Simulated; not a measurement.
# RuBr2, PBE with spin-orbit coupling: a self-consistent calculation at fixed positions

Program: an electronic-structure code (development build), plane waves with its own PAW datasets. The cell is a known structure type with other elements put in, at an estimated volume. It was generated, and needn't be a real material.

## Input

Lengths are in Å, energies in eV and positions fractional. Keys for the starting density, mixing and convergence are left out.

```yaml
crystal:
  lattice:
    - [1.87471939, 3.24710487, 0.0]
    - [-1.87471939, 3.24710487, 0.0]
    - [-1.87471939, 1.08236465, 6.14679375]
  atoms:
    - { symbol: Ru, position: [0.0, 0.0, 0.0], spin: 2, spin_axis: [-0.28767, 0.16609, 0.94322] }
    - { symbol: Br, position: [0.25, 0.5, 0.75] }
    - { symbol: Br, position: [0.75, 0.5, 0.25] }
kpoints:
  mp_grid: { grid: [6, 6, 3], shift: [0.0, 0.0, 0.0] }
magnetization:
  noncollinear: true
  spin_orbit: true
scf:
  occupations: { method: fermi_dirac, width: 0.0335 }
hamiltonian:
  pseudopotentials: { kind: paw_fr }
  xc: pbe
basis:
  ecutwfc: 420
```

## Result

- Free energy: -11447.2246 eV per cell, -3815.7415 eV per atom (its zero depends on the PAW datasets)
- Energy extrapolated to zero smearing: -11447.2246 eV per cell
- Valence electrons: 30
- k-points at the start of the run: 56
- Spin: spinor wavefunctions, with every site's spin moment under 0.01 μB

Electrons near each atom are the smooth valence density's integral over a sphere (radii in Å: Ru 1.40, Br 1.40). The spheres may overlap, only waves up to 11 Å⁻¹ are summed, and the values aren't ionic charges.

| Atom | Electrons |
|---|---|
| Ru 1 | 14.85 |
| Br 2 | 6.06 |
| Br 3 | 6.06 |

Long-wave Fourier components of the smooth valence density, as its integral over the cell times exp(-iG·r), in electrons:

| h k l | d, Å | Re | Im |
|---|---|---|---|
| 0 0 1 | 6.147 | 14.0 | 0.00 |
| 0 1 1 | 3.198 | 10.2 | 0.00 |
| 1 0 0 | 3.198 | 10.2 | 0.00 |
| 1 1 0 | 3.198 | 10.2 | 0.00 |
| 0 0 2 | 3.073 | 4.03 | 0.00 |
| 0 1 0 | 3.063 | 3.98 | 0.00 |
| 1 0 -1 | 3.063 | 3.98 | 0.00 |
| 1 1 1 | 3.063 | 3.98 | 0.00 |
| 0 1 2 | 2.655 | 12.8 | 0.00 |
| 1 0 1 | 2.655 | 12.8 | 0.00 |
| 1 1 -1 | 2.655 | 12.8 | 0.00 |
| 0 1 -1 | 2.437 | 7.74 | 0.00 |
| 1 0 -2 | 2.437 | 7.74 | 0.00 |
| 1 1 2 | 2.437 | 7.74 | 0.00 |

This state isn't known to be the ground state.
